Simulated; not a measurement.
# Ag2Si2As, PBE: a self-consistent calculation at fixed positions

Program: an electronic-structure code (development build), plane waves with its own PAW datasets. The cell is a known structure type with other elements put in, then strained and with its atoms displaced. It was generated, and needn't be a real material.

## Input

Lengths are in Å, energies in eV and positions fractional. Keys for the starting density, mixing and convergence are left out.

```yaml
crystal:
  lattice:
    - [-0.025255, 4.201529, -0.008181]
    - [4.256718, -0.025255, 0.011009]
    - [2.102095, 2.09827, -5.292587]
  atoms:
    - { symbol: Ag, position: [0.742712, 0.278666, 0.495138] }
    - { symbol: Ag, position: [0.213439, 0.792801, 0.497269] }
    - { symbol: Si, position: [0.365334, 0.394319, 0.230416] }
    - { symbol: Si, position: [0.653016, 0.642503, 0.724649] }
    - { symbol: As, position: [0.976977, 0.944851, 0.030991] }
kpoints:
  mp_grid: { grid: [5, 5, 4], shift: [0.5, 0.5, 0.0] }
magnetization:
  spin_polarized: false
scf:
  occupations: { method: fermi_dirac }
  lower_state_search: "off"
hamiltonian:
  pseudopotentials: { kind: paw }
  xc: pbe
basis:
  ecutwfc: 420
```

## Result

- Free energy: -21305.7359 eV per cell, -4261.1472 eV per atom (its zero depends on the PAW datasets)
- Energy extrapolated to zero smearing: -21305.6926 eV per cell
- Valence electrons: 61
- k-points at the start of the run: 51
- Spin: not polarised

Electrons near each atom are the smooth valence density's integral over a sphere (radii in Å: Ag 1.40, Si 1.40, As 1.40). The spheres may overlap, only waves up to 11 Å⁻¹ are summed, and the values aren't ionic charges.

| Atom | Electrons |
|---|---|
| Ag 1 | 18.32 |
| Ag 2 | 18.36 |
| Si 3 | 3.25 |
| Si 4 | 3.50 |
| As 5 | 13.60 |

Long-wave Fourier components of the smooth valence density, as its integral over the cell times exp(-iG·r), in electrons:

| h k l | d, Å | Re | Im |
|---|---|---|---|
| 0 0 1 | 5.294 | -20.2 | -3.25 |
| 0 1 0 | 3.956 | 9.55 | 3.96 |
| 0 1 1 | 3.942 | 7.41 | 1.98 |
| 1 0 1 | 3.910 | 6.21 | -1.23 |
| 1 0 0 | 3.900 | 11.8 | 2.18 |
| 1 -1 0 | 3.008 | -11.5 | -10.8 |
| 1 1 1 | 2.972 | -13.5 | 4.41 |
| 0 1 -1 | 2.724 | 8.15 | 4.77 |
| 0 1 2 | 2.710 | 11.6 | -0.47 |
| 1 0 2 | 2.707 | 11.7 | -1.73 |
| 1 0 -1 | 2.697 | 7.50 | 2.58 |
| 0 0 2 | 2.647 | 30.0 | -2.78 |
| 1 -1 1 | 2.623 | 29.2 | 4.98 |
| 1 -1 -1 | 2.608 | 29.7 | 7.36 |

This state isn't known to be the ground state.
